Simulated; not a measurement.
# GdS2Rb, a composed functional: a self-consistent calculation at fixed positions

Program: an electronic-structure code (development build), plane waves with its own PAW datasets. The cell is strained, with displaced atoms. It was generated, and needn't be a real material.

## Input

Lengths are in Å, energies in eV and positions fractional. Keys for the starting density, mixing and convergence are left out.

```yaml
crystal:
  lattice:
    - [2.094634, 3.652417, 0.007625]
    - [-2.078888, 3.643325, 0.007619]
    - [-2.084126, 1.227753, 7.884117]
  atoms:
    - { symbol: Gd, position: [0.516761, 0.985655, 0.505404], spin: 7.0 }
    - { symbol: S, position: [0.217725, 0.532305, 0.697963], spin: 0.0 }
    - { symbol: S, position: [0.763368, 0.462753, 0.30291], spin: 0.0 }
    - { symbol: Rb, position: [0.01567, 0.004598, 0.997964], spin: 0.0 }
kpoints:
  mp_grid: { grid: [3, 3, 1], shift: [0, 0, 0] }
magnetization:
  spin_polarized: true
scf:
  occupations: { method: fermi_dirac }
hamiltonian:
  pseudopotentials: { kind: paw }
  xc: { exchange: pbe, correlation: pbe, exx: { coeff: 0.279 } }
basis:
  ecutwfc: 420
```

## Result

The hybrid ran on the mesh above. Its free energy and density were then corrected to a 5×5×3 mesh, by adding the change that a PBE run showed between the two meshes.

- Free energy: -14416.9789 eV per cell, -3604.2447 eV per atom (its zero depends on the PAW datasets)
- Valence electrons: 39
- k-points at the start of the run: 5
- Spin: collinear
- Total spin moment of the cell: about 7.0 μB

Electrons near each atom are the smooth valence density's integral over a sphere (radii in Å: Gd 1.40, S 1.32, Rb 1.40). The spheres may overlap, only waves up to 11 Å⁻¹ are summed, and the values aren't ionic charges. The spin moments are the program's own, from other spheres that don't overlap.

| Atom | Electrons | Spin moment, μB |
|---|---|---|
| Gd 1 | 15.48 | 6.99 |
| S 2 | 5.37 | -0.03 |
| S 3 | 5.34 | -0.03 |
| Rb 4 | 7.47 | 0.00 |

Long-wave Fourier components of the smooth valence density, as its integral over the cell times exp(-iG·r), in electrons:

| h k l | d, Å | Re | Im |
|---|---|---|---|
| 0 0 1 | 7.881 | -11.9 | 0.64 |
| 0 0 2 | 3.941 | 11.8 | -0.67 |
| 1 1 0 | 3.603 | -6.18 | -0.42 |
| 1 0 0 | 3.588 | -5.60 | 0.80 |
| 0 1 1 | 3.575 | -5.84 | -0.74 |
| 1 1 1 | 3.490 | 9.93 | -1.62 |
| 1 0 -1 | 3.468 | 9.78 | -1.80 |
| 0 1 0 | 3.456 | 9.81 | 0.80 |
| 1 1 -1 | 3.099 | 20.2 | 0.01 |
| 1 0 1 | 3.096 | 19.9 | -1.54 |
| 0 1 2 | 3.087 | 20.1 | 0.27 |
| 1 1 2 | 2.894 | -3.26 | 0.63 |
| 1 0 -2 | 2.876 | -3.61 | 0.06 |
| 0 1 -1 | 2.869 | -3.37 | -1.35 |

This state isn't known to be the ground state.
